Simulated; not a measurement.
# S4K2Fe2, r2SCAN: a self-consistent calculation at fixed positions

Program: an electronic-structure code (development build), plane waves with its own PAW datasets. The cell is a known structure type with other elements put in, at an estimated volume. It was generated, and needn't be a real material.

## Input

Lengths are in Å, energies in eV and positions fractional. Keys for the starting density, mixing and convergence are left out.

```yaml
crystal:
  lattice:
    - [0.0, 0.0, 5.282894]
    - [6.949638, 0.0, 0.0]
    - [3.474819, 5.809234, -2.641447]
  atoms:
    - { symbol: S, position: [0.0, 0.244, 0.0] }
    - { symbol: S, position: [0.0, 0.756, 0.0] }
    - { symbol: K, position: [0.329, 0.671, 0.658] }
    - { symbol: K, position: [0.671, 0.329, 0.342] }
    - { symbol: Fe, position: [0.242, 0.0, 0.0] }
    - { symbol: Fe, position: [0.758, 0.0, 0.0] }
    - { symbol: S, position: [0.651, 0.849, 0.302] }
    - { symbol: S, position: [0.349, 0.151, 0.698] }
kpoints:
  mp_grid: { grid: [4, 3, 3], shift: [0.0, 0.0, 0.5] }
magnetization:
  spin_polarized: false
scf:
  occupations: { method: cold, width: 0.0799 }
  lower_state_search: "off"
hamiltonian:
  pseudopotentials: { kind: paw }
  xc: r2scan
basis:
  ecutwfc: 500
```

## Result

- Free energy: -15685.3541 eV per cell, -1960.6693 eV per atom (its zero depends on the PAW datasets)
- Energy extrapolated to zero smearing: -15685.3559 eV per cell
- Valence electrons: 74
- k-points at the start of the run: 14
- Spin: not polarised

Electrons near each atom are the smooth valence density's integral over a sphere (radii in Å: S 1.32, K 1.40, Fe 1.40). The spheres may overlap, only waves up to 11 Å⁻¹ are summed, and the values aren't ionic charges.

| Atom | Electrons |
|---|---|
| S 1 | 5.47 |
| S 2 | 5.47 |
| K 3 | 7.79 |
| K 4 | 7.79 |
| Fe 5 | 16.30 |
| Fe 6 | 16.30 |
| S 7 | 5.39 |
| S 8 | 5.39 |

Long-wave Fourier components of the smooth valence density, as the integral over the cell of the density times exp(-iG·r), in electrons:

| h k l | d, Å | Re | Im |
|---|---|---|---|
| 0 1 0 | 5.964 | 28.1 | 0.00 |
| 0 1 1 | 5.964 | 28.1 | 0.00 |
| 0 0 1 | 5.809 | 27.3 | 0.00 |
| 1 0 0 | 4.809 | -1.40 | 0.00 |
| 1 0 -1 | 4.809 | -1.40 | 0.00 |
| 1 1 0 | 4.206 | 6.29 | 0.00 |
| 1 -1 -1 | 4.206 | 6.29 | 0.00 |
| 0 2 1 | 3.475 | 35.7 | 0.00 |
| 1 1 1 | 3.407 | -2.56 | 0.00 |
| 1 1 -1 | 3.407 | -2.56 | 0.00 |
| 1 -1 0 | 3.407 | -2.56 | 0.00 |
| 1 -1 -2 | 3.407 | -2.56 | 0.00 |
| 0 1 2 | 3.383 | 29.5 | 0.00 |
| 0 1 -1 | 3.383 | 29.5 | 0.00 |

This state isn't known to be the ground state. Spin polarisation was switched off, and a magnetic state may lie much lower.
